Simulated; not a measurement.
# Si4La2, r2SCAN: a self-consistent calculation at fixed positions

Program: an electronic-structure code (development build), plane waves with its own PAW datasets. The cell is a known structure type with other elements put in, at an estimated volume. It was generated, and needn't be a real material.

## Input

Lengths are in Å, energies in eV and positions fractional. Keys for the starting density, mixing and convergence are left out.

```yaml
crystal:
  lattice:
    - [0.0, 4.220323, 0.0]
    - [4.220323, 0.0, 0.0]
    - [2.110162, 2.110162, -6.954173]
  atoms:
    - { symbol: Si, position: [0.4167, 0.4167, 0.1666] }
    - { symbol: Si, position: [0.1667, 0.6667, 0.6666] }
    - { symbol: Si, position: [0.3333, 0.8333, 0.3334] }
    - { symbol: Si, position: [0.5833, 0.5833, 0.8334] }
    - { symbol: La, position: [0.0, 0.0, 0.0] }
    - { symbol: La, position: [0.75, 0.25, 0.5] }
kpoints:
  mp_grid: { grid: [5, 5, 3], shift: [0.0, 0.0, 0.0] }
magnetization:
  spin_polarized: false
scf:
  occupations: { method: gaussian, width: 0.0311 }
  lower_state_search: "off"
hamiltonian:
  pseudopotentials: { kind: paw }
  xc: r2scan
basis:
  ecutwfc: 500
```

## Result

- Free energy: -15089.7567 eV per cell, -2514.9595 eV per atom (its zero depends on the PAW datasets)
- Energy extrapolated to zero smearing: -15089.7563 eV per cell
- Valence electrons: 38
- k-points at the start of the run: 24
- Spin: not polarised

Electrons near each atom are the smooth valence density's integral over a sphere (radii in Å: Si 1.40, La 1.40). The spheres may overlap, only waves up to 11 Å⁻¹ are summed, and the values aren't ionic charges.

| Atom | Electrons |
|---|---|
| Si 1 | 3.60 |
| Si 2 | 3.60 |
| Si 3 | 3.60 |
| Si 4 | 3.60 |
| La 5 | 8.29 |
| La 6 | 8.29 |

Long-wave Fourier components of the smooth valence density, as its integral over the cell times exp(-iG·r), in electrons:

| h k l | d, Å | Re | Im |
|---|---|---|---|
| 0 1 0 | 4.038 | 2.56 | -2.56 |
| 0 1 1 | 4.038 | 2.57 | 2.57 |
| 1 0 0 | 4.038 | 2.56 | 2.56 |
| 1 0 1 | 4.038 | 2.57 | -2.57 |
| 0 0 2 | 3.477 | 6.86 | 0.00 |
| 0 1 2 | 3.121 | 4.20 | -4.20 |
| 0 1 -1 | 3.121 | 4.20 | 4.20 |
| 1 0 2 | 3.121 | 4.20 | 4.20 |
| 1 0 -1 | 3.121 | 4.20 | -4.20 |
| 1 1 0 | 2.742 | 8.26 | 0.00 |
| 1 1 2 | 2.742 | 8.26 | 0.00 |
| 1 -1 1 | 2.742 | 8.26 | 0.00 |
| 1 -1 -1 | 2.742 | 8.26 | 0.00 |
| 0 1 3 | 2.323 | 2.86 | 2.86 |

This state isn't known to be the ground state.
